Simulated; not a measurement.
# Tb3Mn3SiCu2, PBE +U: a self-consistent calculation at fixed positions

Program: an electronic-structure code (development build), plane waves with its own PAW datasets. The cell is a known structure type with other elements put in, at an estimated volume. It was generated, and needn't be a real material.

## Input

Lengths are in Å, energies in eV and positions fractional. Keys for the starting density, mixing and convergence are left out.

```yaml
crystal:
  lattice:
    - [6.82299862, 0.0, 0.0]
    - [-3.41149931, 5.90889193, 0.0]
    - [0.0, 0.0, 4.17188813]
  atoms:
    - { symbol: Tb, position: [0.564, 0.0, 0.5] }
    - { symbol: Tb, position: [0.436, 0.436, 0.5] }
    - { symbol: Tb, position: [0.0, 0.564, 0.5] }
    - { symbol: Mn, position: [0.244, 0.0, 0.0] }
    - { symbol: Mn, position: [0.756, 0.756, 0.0] }
    - { symbol: Mn, position: [0.0, 0.244, 0.0] }
    - { symbol: Si, position: [0.0, 0.0, 0.5] }
    - { symbol: Cu, position: [0.3333, 0.6667, 0.0] }
    - { symbol: Cu, position: [0.6667, 0.3333, 0.0] }
kpoints:
  mp_grid: { grid: [3, 3, 4], shift: [0.0, 0.0, 0.0] }
magnetization:
  spin_polarized: true
scf:
  occupations: { method: fermi_dirac }
hamiltonian:
  pseudopotentials: { kind: paw }
  xc: pbe
  hubbard:
    projectors: all-electron-ortho-atomic
    sites:
      - { species: Cu, l: d, u: 6.6, j: 0.72 }
      - { species: Mn, l: d, u: 3.55, j: 0.86 }
      - { species: Tb, l: f, u: 4.25, j: 0.47 }
basis:
  ecutwfc: 420
```

## Result

- Free energy: -55408.6197 eV per cell, -6156.5133 eV per atom (its zero depends on the PAW datasets)
- Energy extrapolated to zero smearing: -55408.4952 eV per cell
- Valence electrons: 144
- k-points at the start of the run: 19 (the crystal's symmetry wasn't imposed)
- Spin: collinear
- Total spin moment of the cell: about -15.0 μB

Electrons near each atom are the smooth valence density's integral over a sphere (radii in Å: Tb 1.40, Mn 1.40, Si 1.40, Cu 1.40). The spheres may overlap, only waves up to 11 Å⁻¹ are summed, and the values aren't ionic charges. The spin moments are the program's own, from other spheres that don't overlap.

| Atom | Electrons | Spin moment, μB |
|---|---|---|
| Tb 1 | 16.79 | -6.14 |
| Tb 2 | 16.79 | -6.14 |
| Tb 3 | 16.78 | -6.12 |
| Mn 4 | 14.19 | 4.08 |
| Mn 5 | 14.19 | 4.08 |
| Mn 6 | 14.18 | -4.10 |
| Si 7 | 3.46 | -0.01 |
| Cu 8 | 18.73 | -0.03 |
| Cu 9 | 18.73 | -0.03 |

Long-wave Fourier components of the smooth valence density, as its integral over the cell times exp(-iG·r), in electrons:

| h k l | d, Å | Re | Im |
|---|---|---|---|
| 0 1 0 | 5.909 | -13.9 | 0.02 |
| 1 0 0 | 5.909 | -14.0 | 0.00 |
| 1 -1 0 | 5.909 | -14.0 | -0.02 |
| 0 0 1 | 4.172 | 24.7 | 0.00 |
| 1 1 0 | 3.412 | 7.71 | -2.34 |
| 1 -2 0 | 3.412 | 7.74 | -2.35 |
| 2 -1 0 | 3.412 | 7.71 | 2.34 |
| 0 1 1 | 3.408 | 5.52 | 0.01 |
| 0 1 -1 | 3.408 | 5.52 | 0.01 |
| 1 0 1 | 3.408 | 5.55 | 0.00 |
| 1 0 -1 | 3.408 | 5.55 | 0.00 |
| 1 -1 1 | 3.408 | 5.50 | -0.01 |
| 1 -1 -1 | 3.408 | 5.50 | -0.01 |
| 0 2 0 | 2.954 | 3.43 | -0.02 |

This state isn't known to be the ground state. An open f shell has many self-consistent states, and a run often ends in a higher one.
